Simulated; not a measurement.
# F4Te4Mn2, PBE: a self-consistent calculation at fixed positions

Program: an electronic-structure code (development build), plane waves with its own PAW datasets. The cell is a known structure type with other elements put in, then strained and with its atoms displaced. It was generated, and needn't be a real material.

## Input

Lengths are in Å, energies in eV and positions fractional. Keys for the starting density, mixing and convergence are left out.

```yaml
crystal:
  lattice:
    - [-0.017777, 0.242514, 6.313491]
    - [6.829447, -0.065869, -0.019829]
    - [3.360754, 6.206429, -2.90852]
  atoms:
    - { symbol: F, position: [0.147097, 0.18862, 0.287642] }
    - { symbol: F, position: [0.859656, 0.819738, 0.717981] }
    - { symbol: F, position: [0.337823, 0.487203, 0.704832] }
    - { symbol: F, position: [0.61705, 0.523722, 0.292872] }
    - { symbol: Te, position: [0.894704, 0.297668, 0.757048] }
    - { symbol: Te, position: [0.097683, 0.714297, 0.211427] }
    - { symbol: Te, position: [0.615488, 0.102612, 0.179989] }
    - { symbol: Te, position: [0.401229, 0.9554, 0.765463] }
    - { symbol: Mn, position: [0.254124, 0.964948, 0.00579] }
    - { symbol: Mn, position: [0.747071, 0.949633, 0.018642] }
kpoints:
  mp_grid: { grid: [3, 3, 3], shift: [0.0, 0.0, 0.0] }
magnetization:
  spin_polarized: false
scf:
  occupations: { method: fermi_dirac }
  lower_state_search: "off"
hamiltonian:
  pseudopotentials: { kind: paw }
  xc: pbe
basis:
  ecutwfc: 420
```

## Result

- Free energy: -38941.8331 eV per cell, -3894.1833 eV per atom (its zero depends on the PAW datasets)
- Energy extrapolated to zero smearing: -38941.6958 eV per cell
- Valence electrons: 122
- k-points at the start of the run: 14
- Spin: not polarised

Electrons near each atom are the smooth valence density's integral over a sphere (radii in Å: F 0.96, Te 1.40, Mn 1.40). The spheres may overlap, only waves up to 11 Å⁻¹ are summed, and the values aren't ionic charges.

| Atom | Electrons |
|---|---|
| F 1 | 6.53 |
| F 2 | 6.52 |
| F 3 | 6.53 |
| F 4 | 6.52 |
| Te 5 | 13.74 |
| Te 6 | 14.17 |
| Te 7 | 14.01 |
| Te 8 | 14.07 |
| Mn 9 | 14.77 |
| Mn 10 | 14.99 |

Long-wave Fourier components of the smooth valence density, as its integral over the cell times exp(-iG·r), in electrons:

| h k l | d, Å | Re | Im |
|---|---|---|---|
| 0 0 1 | 6.345 | 31.6 | -0.44 |
| 0 1 0 | 6.062 | 34.9 | 3.35 |
| 0 1 1 | 5.965 | 37.9 | 7.11 |
| 1 0 0 | 5.828 | -0.19 | 0.18 |
| 1 0 -1 | 5.473 | -2.94 | 2.22 |
| 1 -1 -1 | 4.640 | 0.64 | 1.00 |
| 1 1 0 | 4.619 | -1.79 | 2.94 |
| 1 -1 0 | 3.879 | -17.8 | -2.43 |
| 1 1 1 | 3.817 | 16.6 | -0.06 |
| 1 1 -1 | 3.657 | -21.0 | 10.2 |
| 1 0 1 | 3.647 | -1.23 | 1.71 |
| 0 1 -1 | 3.627 | 25.8 | 5.46 |
| 1 -1 -2 | 3.625 | 12.7 | -8.02 |
| 0 1 2 | 3.566 | 22.6 | 0.83 |

This state isn't known to be the ground state.
